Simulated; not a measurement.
# H8N4Ag4, PBE: a self-consistent calculation at fixed positions

Program: an electronic-structure code (development build), plane waves with its own PAW datasets. The cell is a known structure type with other elements put in, then strained and with its atoms displaced. It was generated, and needn't be a real material.

## Input

Lengths are in Å, energies in eV and positions fractional. Keys for the starting density, mixing and convergence are left out.

```yaml
crystal:
  lattice:
    - [-4.466492, 0.017468, 4.105257]
    - [4.458992, -0.173031, 4.09693]
    - [-0.11504, 5.249439, 4.000202]
  atoms:
    - { symbol: H, position: [0.313802, 0.400767, 0.892876] }
    - { symbol: H, position: [0.306854, 0.21469, 0.116822] }
    - { symbol: H, position: [0.569705, 0.682929, 0.113072] }
    - { symbol: H, position: [0.790507, 0.717073, 0.887397] }
    - { symbol: H, position: [0.413874, 0.851946, 0.627509] }
    - { symbol: H, position: [0.443098, 0.994106, 0.412693] }
    - { symbol: H, position: [0.159757, 0.610423, 0.384423] }
    - { symbol: H, position: [0.961223, 0.552453, 0.618877] }
    - { symbol: "N", position: [0.236173, 0.25012, 0.002151] }
    - { symbol: "N", position: [0.754551, 0.772662, 0.991426] }
    - { symbol: "N", position: [0.520251, 0.004127, 0.509213] }
    - { symbol: "N", position: [0.954287, 0.469572, 0.489882] }
    - { symbol: Ag, position: [0.861012, 0.862431, 0.286393] }
    - { symbol: Ag, position: [0.139375, 0.166529, 0.690781] }
    - { symbol: Ag, position: [0.880575, 0.38199, 0.2219] }
    - { symbol: Ag, position: [0.598502, 0.097406, 0.794232] }
kpoints:
  mp_grid: { grid: [4, 4, 4], shift: [0.5, 0.0, 0.0] }
magnetization:
  spin_polarized: false
scf:
  occupations: { method: fermi_dirac }
  lower_state_search: "off"
hamiltonian:
  pseudopotentials: { kind: paw }
  xc: pbe
basis:
  ecutwfc: 420
```

## Result

- Free energy: -32017.5256 eV per cell, -2001.0954 eV per atom (its zero depends on the PAW datasets)
- Energy extrapolated to zero smearing: -32017.5126 eV per cell
- Valence electrons: 104
- k-points at the start of the run: 32
- Spin: not polarised

Electrons near each atom are the smooth valence density's integral over a sphere (radii in Å: H 0.66, N 1.02, Ag 1.40). The spheres may overlap, only waves up to 11 Å⁻¹ are summed, and the values aren't ionic charges.

| Atom | Electrons |
|---|---|
| H 1 | 1.36 |
| H 2 | 1.03 |
| H 3 | 1.00 |
| H 4 | 1.41 |
| H 5 | 1.24 |
| H 6 | 1.11 |
| H 7 | 0.73 |
| H 8 | 0.77 |
| N 9 | 5.39 |
| N 10 | 5.38 |
| N 11 | 5.40 |
| N 12 | 4.91 |
| Ag 13 | 17.91 |
| Ag 14 | 17.87 |
| Ag 15 | 17.96 |
| Ag 16 | 17.95 |

Long-wave Fourier components of the smooth valence density, as its integral over the cell times exp(-iG·r), in electrons:

| h k l | d, Å | Re | Im |
|---|---|---|---|
| 0 1 0 | 5.376 | 20.1 | -21.8 |
| 0 0 1 | 5.321 | -2.17 | -0.80 |
| 1 0 1 | 5.258 | 17.3 | -20.0 |
| 1 0 0 | 5.255 | 18.8 | 21.1 |
| 0 1 1 | 5.122 | 18.5 | 20.0 |
| 1 -1 0 | 4.460 | -0.29 | 3.69 |
| 1 1 1 | 4.099 | -0.75 | -1.65 |
| 1 -1 1 | 3.491 | 2.07 | -0.27 |
| 1 -1 -1 | 3.349 | 6.35 | 0.38 |
| 1 1 0 | 3.308 | -29.7 | -0.98 |
| 1 1 2 | 3.189 | -31.8 | -1.53 |
| 0 1 -1 | 3.135 | -21.4 | -19.3 |
| 1 0 2 | 3.060 | -25.8 | -24.5 |
| 1 0 -1 | 3.058 | -25.4 | 23.6 |

This state isn't known to be the ground state.
